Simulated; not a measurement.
# TbRhIn5, r2SCAN: a self-consistent calculation at fixed positions

Program: an electronic-structure code (development build), plane waves with its own PAW datasets. The cell is strained, with displaced atoms. It was generated, and needn't be a real material.

## Input

Lengths are in Å, energies in eV and positions fractional. Keys for the starting density, mixing and convergence are left out.

```yaml
crystal:
  lattice:
    - [4.621052, 0.002985, -0.003437]
    - [0.002985, 4.638255, -0.002887]
    - [-0.005557, -0.004668, 7.572583]
  atoms:
    - { symbol: Tb, position: [0.013674, 0.981282, 0.019195] }
    - { symbol: Rh, position: [0.99854, 0.018813, 0.491684] }
    - { symbol: In, position: [0.537846, 0.51259, 0.987302] }
    - { symbol: In, position: [0.020091, 0.491764, 0.338521] }
    - { symbol: In, position: [0.50462, 0.016191, 0.301873] }
    - { symbol: In, position: [0.985006, 0.496438, 0.677145] }
    - { symbol: In, position: [0.517404, 0.985999, 0.691201] }
kpoints:
  mp_grid: { grid: [4, 4, 3], shift: [0.0, 0.5, 0.5] }
magnetization:
  spin_polarized: true
scf:
  occupations: { method: fermi_dirac, width: 0.0268 }
hamiltonian:
  pseudopotentials: { kind: paw }
  xc: r2scan
basis:
  ecutwfc: 500
```

## Result

- Free energy: -44434.2215 eV per cell, -6347.7459 eV per atom (its zero depends on the PAW datasets)
- Energy extrapolated to zero smearing: -44434.2177 eV per cell
- Valence electrons: 101
- k-points at the start of the run: 24
- Spin: collinear
- Total spin moment of the cell: about 5.7 μB

Electrons near each atom are the smooth valence density's integral over a sphere (radii in Å: Tb 1.40, Rh 1.40, In 1.40). The spheres may overlap, only waves up to 11 Å⁻¹ are summed, and the values aren't ionic charges. The spin moments are the program's own, from other spheres that don't overlap.

| Atom | Electrons | Spin moment, μB |
|---|---|---|
| Tb 1 | 16.71 | 5.94 |
| Rh 2 | 16.51 | -0.04 |
| In 3 | 11.47 | -0.03 |
| In 4 | 11.68 | -0.01 |
| In 5 | 11.56 | -0.02 |
| In 6 | 11.60 | -0.01 |
| In 7 | 11.50 | -0.02 |

Long-wave Fourier components of the smooth valence density, as the integral over the cell of the density times exp(-iG·r), in electrons:

| h k l | d, Å | Re | Im |
|---|---|---|---|
| 0 0 1 | 7.573 | -6.31 | -1.59 |
| 0 1 0 | 4.638 | 18.6 | 0.02 |
| 1 0 0 | 4.621 | 18.9 | 2.29 |
| 0 1 -1 | 3.958 | -4.12 | 7.91 |
| 0 1 1 | 3.953 | -7.73 | 0.60 |
| 1 0 -1 | 3.947 | -8.29 | 3.07 |
| 1 0 1 | 3.942 | -13.8 | -1.75 |
| 0 0 2 | 3.786 | 11.3 | -0.17 |
| 1 1 0 | 3.276 | -1.09 | -2.50 |
| 1 -1 0 | 3.272 | -0.86 | -0.42 |
| 1 1 -1 | 3.009 | 18.0 | 0.56 |
| 1 1 1 | 3.004 | 22.5 | -2.74 |
| 1 -1 -1 | 3.003 | 20.6 | -4.18 |
| 1 -1 1 | 3.003 | 19.9 | -7.24 |

This state isn't known to be the ground state. An open f shell has many self-consistent states, and a run often ends in a higher one.
